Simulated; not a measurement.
# Cu4Ca2O6, PBE +U: a self-consistent calculation at fixed positions

Program: an electronic-structure code (development build), plane waves with its own PAW datasets. The cell is a known structure type with other elements put in, then strained and with its atoms displaced. It was generated, and needn't be a real material.

## Input

Lengths are in Å, energies in eV and positions fractional. Keys for the starting density, mixing and convergence are left out.

```yaml
crystal:
  lattice:
    - [9.986367, 0.108076, -0.002788]
    - [0.039512, 3.765668, -0.06088]
    - [-0.000861, -0.051409, 3.230167]
  atoms:
    - { symbol: Cu, position: [0.071223, 0.748224, 0.710049], spin: 1.0 }
    - { symbol: Cu, position: [0.42717, 0.740611, 0.718774], spin: -1.0 }
    - { symbol: Cu, position: [0.572587, 0.25763, 0.284918], spin: 1.0 }
    - { symbol: Cu, position: [0.927145, 0.236719, 0.274117], spin: -1.0 }
    - { symbol: Ca, position: [0.244494, 0.253862, 0.23682], spin: 0.0 }
    - { symbol: Ca, position: [0.753243, 0.75194, 0.753425], spin: 0.0 }
    - { symbol: O, position: [0.060669, 0.250522, 0.751021], spin: 0.0 }
    - { symbol: O, position: [0.439491, 0.244677, 0.755641], spin: 0.0 }
    - { symbol: O, position: [0.562747, 0.737309, 0.243997], spin: 0.0 }
    - { symbol: O, position: [0.936359, 0.757319, 0.239222], spin: 0.0 }
    - { symbol: O, position: [0.249535, 0.764163, 0.382437], spin: 0.0 }
    - { symbol: O, position: [0.755737, 0.251491, 0.620119], spin: 0.0 }
kpoints:
  mp_grid: { grid: [2, 5, 6], shift: [0.5, 0.5, 0.5] }
magnetization:
  spin_polarized: true
scf:
  occupations: { method: cold, width: 0.0241 }
hamiltonian:
  pseudopotentials: { kind: paw }
  xc: pbe
  hubbard: { projectors: atomic, sites: [{ species: Cu, l: d, u_eff: 6.85 }] }
basis:
  ecutwfc: 420
```

## Result

- Free energy: -33530.7049 eV per cell, -2794.2254 eV per atom (its zero depends on the PAW datasets)
- Energy extrapolated to zero smearing: -33530.7048 eV per cell
- Valence electrons: 132
- k-points at the start of the run: 30
- Spin: collinear
- Total spin moment of the cell: about 0.0 μB

Electrons near each atom are the smooth valence density's integral over a sphere (radii in Å: Cu 1.40, Ca 1.40, O 0.95). The spheres may overlap, only waves up to 11 Å⁻¹ are summed, and the values aren't ionic charges. The spin moments are the program's own, from other spheres that don't overlap.

| Atom | Electrons | Spin moment, μB |
|---|---|---|
| Cu 1 | 19.32 | 0.04 |
| Cu 2 | 19.28 | -0.02 |
| Cu 3 | 19.32 | -0.02 |
| Cu 4 | 19.40 | 0.02 |
| Ca 5 | 9.31 | 0.00 |
| Ca 6 | 9.36 | 0.00 |
| O 7 | 5.70 | 0.01 |
| O 8 | 5.69 | -0.01 |
| O 9 | 5.70 | -0.01 |
| O 10 | 5.71 | 0.01 |
| O 11 | 5.78 | 0.00 |
| O 12 | 5.79 | 0.00 |

Long-wave Fourier components of the smooth valence density, as its integral over the cell times exp(-iG·r), in electrons:

| h k l | d, Å | Re | Im |
|---|---|---|---|
| 1 0 0 | 9.985 | 0.79 | 0.33 |
| 2 0 0 | 4.992 | 30.6 | 0.42 |
| 0 1 0 | 3.764 | -0.25 | 0.02 |
| 1 1 0 | 3.547 | 19.7 | 0.24 |
| 1 -1 0 | 3.497 | -13.9 | 0.47 |
| 3 0 0 | 3.328 | -1.31 | 0.26 |
| 0 0 1 | 3.229 | -17.8 | -0.13 |
| 1 0 -1 | 3.072 | -14.1 | 0.47 |
| 1 0 1 | 3.072 | 14.2 | 0.06 |
| 2 1 0 | 3.037 | -1.12 | 1.49 |
| 2 -1 0 | 2.975 | -0.12 | 1.47 |
| 2 0 -1 | 2.711 | 0.01 | 1.04 |
| 2 0 1 | 2.711 | -1.78 | 1.41 |
| 3 1 0 | 2.520 | 40.1 | 2.39 |

This state isn't known to be the ground state.
